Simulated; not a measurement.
# Al2FS4, a composed functional: a self-consistent calculation at fixed positions

Program: an electronic-structure code (development build), plane waves with its own PAW datasets. The cell is a known structure type with other elements put in, then strained and with its atoms displaced. It was generated, and needn't be a real material.

## Input

Lengths are in Å, energies in eV and positions fractional. Keys for the starting density, mixing and convergence are left out.

```yaml
crystal:
  lattice:
    - [-0.029469, 5.324946, -0.034874]
    - [5.347931, -0.029469, -0.036008]
    - [2.69289, 2.680338, -5.064768]
  atoms:
    - { symbol: Al, position: [0.543303, 0.52104, 0.989939] }
    - { symbol: F, position: [0.01573, 0.956329, 0.012381] }
    - { symbol: Al, position: [0.749773, 0.26169, 0.487844] }
    - { symbol: S, position: [0.409641, 0.402281, 0.711014] }
    - { symbol: S, position: [0.576976, 0.1302, 0.26982] }
    - { symbol: S, position: [0.873345, 0.856747, 0.776575] }
    - { symbol: S, position: [0.172376, 0.620588, 0.259304] }
kpoints:
  mp_grid: { grid: [4, 4, 4], shift: [0.5, 0.0, 0.5] }
magnetization:
  spin_polarized: false
scf:
  occupations: { method: cold, width: 0.0128 }
  lower_state_search: "off"
hamiltonian:
  pseudopotentials: { kind: paw }
  xc: { exchange: { pbe: 0.62, rpw86: 0.38 }, correlation: pbesol }
basis:
  ecutwfc: 420
```

## Result

- Free energy: -5540.8833 eV per cell, -791.5548 eV per atom (its zero depends on the PAW datasets)
- Energy extrapolated to zero smearing: -5540.8833 eV per cell
- Valence electrons: 37
- k-points at the start of the run: 32
- Spin: not polarised

Electrons near each atom are the smooth valence density's integral over a sphere (radii in Å: Al 1.40, F 0.96, S 1.32). The spheres may overlap, only waves up to 11 Å⁻¹ are summed, and the values aren't ionic charges.

| Atom | Electrons |
|---|---|
| Al 1 | 2.89 |
| F 2 | 6.53 |
| Al 3 | 2.38 |
| S 4 | 5.28 |
| S 5 | 5.35 |
| S 6 | 5.38 |
| S 7 | 5.20 |

Long-wave Fourier components of the smooth valence density, as its integral over the cell times exp(-iG·r), in electrons:

| h k l | d, Å | Re | Im |
|---|---|---|---|
| 0 0 1 | 5.029 | 5.22 | -0.64 |
| 0 1 1 | 4.748 | 4.71 | 3.46 |
| 1 0 1 | 4.731 | 4.09 | 0.12 |
| 0 1 0 | 4.695 | 3.50 | 1.17 |
| 1 0 0 | 4.680 | 2.36 | 0.15 |
| 1 -1 0 | 3.794 | 5.91 | -3.03 |
| 1 1 1 | 3.752 | 5.61 | 0.21 |
| 1 1 2 | 3.035 | 5.22 | -10.6 |
| 1 -1 -1 | 3.029 | 5.99 | -11.7 |
| 1 -1 1 | 3.029 | 6.53 | 8.05 |
| 1 1 0 | 2.981 | 6.80 | 10.7 |
| 0 1 2 | 2.858 | 4.20 | 1.51 |
| 1 0 2 | 2.854 | 4.60 | 0.62 |
| 0 1 -1 | 2.823 | 5.92 | 3.22 |

This state isn't known to be the ground state.
